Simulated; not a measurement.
# Mn4V4, a composed functional: a self-consistent calculation at fixed positions

Program: an electronic-structure code (development build), plane waves with its own PAW datasets. The cell is strained, with displaced atoms. It was generated, and needn't be a real material.

## Input

Lengths are in Å, energies in eV and positions fractional. Keys for the starting density, mixing and convergence are left out.

```yaml
crystal:
  lattice:
    - [2.899334, 0.001112, -2.897856]
    - [-7.9e-05, 5.795736, -0.002303]
    - [2.899386, -0.001191, 2.897907]
  atoms:
    - { symbol: Mn, position: [0.002346, 0.029199, 0.000303] }
    - { symbol: Mn, position: [0.006638, 0.484008, 0.021467] }
    - { symbol: Mn, position: [0.512899, 0.985092, 0.51274] }
    - { symbol: Mn, position: [0.529539, 0.500321, 0.483227] }
    - { symbol: V, position: [0.020461, 0.252334, 0.526902] }
    - { symbol: V, position: [0.016632, 0.738041, 0.511] }
    - { symbol: V, position: [0.496258, 0.25004, 0.018002] }
    - { symbol: V, position: [0.490283, 0.721079, 0.988585] }
kpoints:
  mp_grid: { grid: [5, 3, 5], shift: [0.5, 0.0, 0.5] }
magnetization:
  spin_polarized: false
scf:
  occupations: { method: fermi_dirac }
  lower_state_search: "off"
hamiltonian:
  pseudopotentials: { kind: paw }
  xc: { exchange: r2scan, correlation: pbe }
basis:
  ecutwfc: 500
```

## Result

- Free energy: -27280.8957 eV per cell, -3410.1120 eV per atom (its zero depends on the PAW datasets)
- Energy extrapolated to zero smearing: -27280.8430 eV per cell
- Valence electrons: 112
- k-points at the start of the run: 38
- Spin: not polarised

Electrons near each atom are the smooth valence density's integral over a sphere (radii in Å: Mn 1.40, V 1.40). The spheres may overlap, only waves up to 11 Å⁻¹ are summed, and the values aren't ionic charges.

| Atom | Electrons |
|---|---|
| Mn 1 | 15.02 |
| Mn 2 | 15.20 |
| Mn 3 | 14.94 |
| Mn 4 | 15.17 |
| V 5 | 12.68 |
| V 6 | 12.53 |
| V 7 | 12.69 |
| V 8 | 12.56 |

Long-wave Fourier components of the smooth valence density, as its integral over the cell times exp(-iG·r), in electrons:

| h k l | d, Å | Re | Im |
|---|---|---|---|
| 0 1 0 | 5.796 | -3.28 | -2.75 |
| 0 0 1 | 4.099 | 0.08 | -0.01 |
| 1 0 0 | 4.099 | 0.12 | -0.63 |
| 0 1 -1 | 3.348 | 0.16 | -7.81 |
| 1 1 0 | 3.348 | 0.54 | -4.76 |
| 1 -1 0 | 3.346 | 0.66 | 3.40 |
| 0 1 1 | 3.346 | -1.83 | -1.06 |
| 1 0 1 | 2.899 | 8.66 | -0.99 |
| 1 0 -1 | 2.898 | 8.02 | -3.22 |
| 0 2 0 | 2.898 | 7.96 | -3.66 |
| 1 -1 1 | 2.593 | -0.60 | 2.59 |
| 1 1 1 | 2.593 | 4.33 | -0.98 |
| 1 1 -1 | 2.593 | 0.70 | 0.01 |
| 1 -1 -1 | 2.591 | 3.85 | 3.36 |

This state isn't known to be the ground state.
